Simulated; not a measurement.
# SnLuAu, PBE: a self-consistent calculation at fixed positions

Program: an electronic-structure code (development build), plane waves with its own PAW datasets. The cell is strained, with displaced atoms. It was generated, and needn't be a real material.

## Input

Lengths are in Å, energies in eV and positions fractional. Keys for the starting density, mixing and convergence are left out.

```yaml
crystal:
  lattice:
    - [0.010643, 3.374781, 3.34678]
    - [3.356951, 0.053159, 3.304263]
    - [3.410564, 3.385878, -0.000454]
  atoms:
    - { symbol: Sn, position: [0.034061, 0.974136, 0.0494] }
    - { symbol: Lu, position: [0.499112, 0.522799, 0.529449] }
    - { symbol: Au, position: [0.220043, 0.267947, 0.264886] }
kpoints:
  mp_grid: { grid: [5, 5, 5], shift: [0.5, 0.0, 0.0] }
magnetization:
  spin_polarized: false
scf:
  occupations: { method: fermi_dirac }
  lower_state_search: "off"
hamiltonian:
  pseudopotentials: { kind: paw }
  xc: pbe
basis:
  ecutwfc: 420
```

## Result

- Free energy: -33908.0003 eV per cell, -11302.6668 eV per atom (its zero depends on the PAW datasets)
- Energy extrapolated to zero smearing: -33907.9932 eV per cell
- Valence electrons: 58
- k-points at the start of the run: 63
- Spin: not polarised

Electrons near each atom are the smooth valence density's integral over a sphere (radii in Å: Sn 1.40, Lu 1.40, Au 1.40). The spheres may overlap, only waves up to 11 Å⁻¹ are summed, and the values aren't ionic charges.

| Atom | Electrons |
|---|---|
| Sn 1 | 12.32 |
| Lu 2 | 22.85 |
| Au 3 | 18.03 |

Long-wave Fourier components of the smooth valence density, as the integral over the cell of the density times exp(-iG·r), in electrons:

| h k l | d, Å | Re | Im |
|---|---|---|---|
| 0 0 1 | 3.895 | -11.1 | -13.5 |
| 1 1 1 | 3.895 | -8.98 | 16.8 |
| 1 0 0 | 3.879 | -7.17 | -16.0 |
| 0 1 0 | 3.814 | -11.0 | -9.53 |
| 0 1 1 | 3.378 | 13.6 | -4.59 |
| 1 0 1 | 3.353 | 12.9 | -8.91 |
| 1 1 0 | 3.325 | 14.1 | -3.91 |
| 1 1 2 | 2.403 | 27.1 | -12.2 |
| 1 0 -1 | 2.385 | 29.6 | 5.93 |
| 2 1 1 | 2.376 | 28.2 | -6.52 |
| 1 -1 0 | 2.357 | 28.8 | 2.48 |
| 1 2 1 | 2.354 | 28.1 | -8.95 |
| 0 1 -1 | 2.346 | 29.0 | 3.31 |
| 0 1 2 | 2.048 | -4.32 | 10.8 |

This state isn't known to be the ground state.
